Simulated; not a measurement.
# Ho2Sr2H2, r2SCAN: a self-consistent calculation at fixed positions

Program: an electronic-structure code (development build), plane waves with its own PAW datasets. The cell is a known structure type with other elements put in, at an estimated volume. It was generated, and needn't be a real material.

## Input

Lengths are in Å, energies in eV and positions fractional. Keys for the starting density, mixing and convergence are left out.

```yaml
crystal:
  lattice:
    - [4.268021, 0.0, 0.0]
    - [0.0, 4.268021, 0.0]
    - [0.0, 0.0, 7.030482]
  atoms:
    - { symbol: Ho, position: [0.25, 0.25, 0.6526] }
    - { symbol: Ho, position: [0.75, 0.75, 0.3474] }
    - { symbol: Sr, position: [0.25, 0.25, 0.2091] }
    - { symbol: Sr, position: [0.75, 0.75, 0.7909] }
    - { symbol: H, position: [0.75, 0.25, 0.0] }
    - { symbol: H, position: [0.25, 0.75, 0.0] }
kpoints:
  mp_grid: { grid: [4, 4, 3], shift: [0.0, 0.0, 0.0] }
magnetization:
  spin_polarized: false
scf:
  occupations: { method: fermi_dirac }
  lower_state_search: "off"
hamiltonian:
  pseudopotentials: { kind: paw }
  xc: r2scan
basis:
  ecutwfc: 500
```

## Result

- Free energy: -29795.4627 eV per cell, -4965.9105 eV per atom (its zero depends on the PAW datasets)
- Energy extrapolated to zero smearing: -29795.0193 eV per cell
- Valence electrons: 64
- k-points at the start of the run: 12
- Spin: not polarised

Electrons near each atom are the smooth valence density's integral over a sphere (radii in Å: Ho 1.40, Sr 1.40, H 0.66). The spheres may overlap, only waves up to 11 Å⁻¹ are summed, and the values aren't ionic charges.

| Atom | Electrons |
|---|---|
| Ho 1 | 19.06 |
| Ho 2 | 19.06 |
| Sr 3 | 8.22 |
| Sr 4 | 8.22 |
| H 5 | 0.60 |
| H 6 | 0.60 |

Long-wave Fourier components of the smooth valence density, as its integral over the cell times exp(-iG·r), in electrons:

| h k l | d, Å | Re | Im |
|---|---|---|---|
| 0 0 1 | 7.030 | -15.8 | 0.00 |
| 0 1 1 | 3.648 | 14.0 | 0.00 |
| 0 1 -1 | 3.648 | -14.0 | 0.00 |
| 1 0 1 | 3.648 | 14.0 | 0.00 |
| 1 0 -1 | 3.648 | -14.0 | 0.00 |
| 0 0 2 | 3.515 | -17.8 | 0.00 |
| 1 1 0 | 3.018 | -34.7 | 0.00 |
| 1 -1 0 | 3.018 | 34.7 | 0.00 |
| 1 1 1 | 2.773 | 13.9 | 0.00 |
| 1 1 -1 | 2.773 | 13.9 | 0.00 |
| 1 -1 1 | 2.773 | -13.9 | 0.00 |
| 1 -1 -1 | 2.773 | -13.9 | 0.00 |
| 0 1 2 | 2.713 | -27.9 | 0.00 |
| 0 1 -2 | 2.713 | 27.9 | 0.00 |

A later search on this cell and these settings reached a state 59 meV per atom lower, so the state above isn't the ground state.
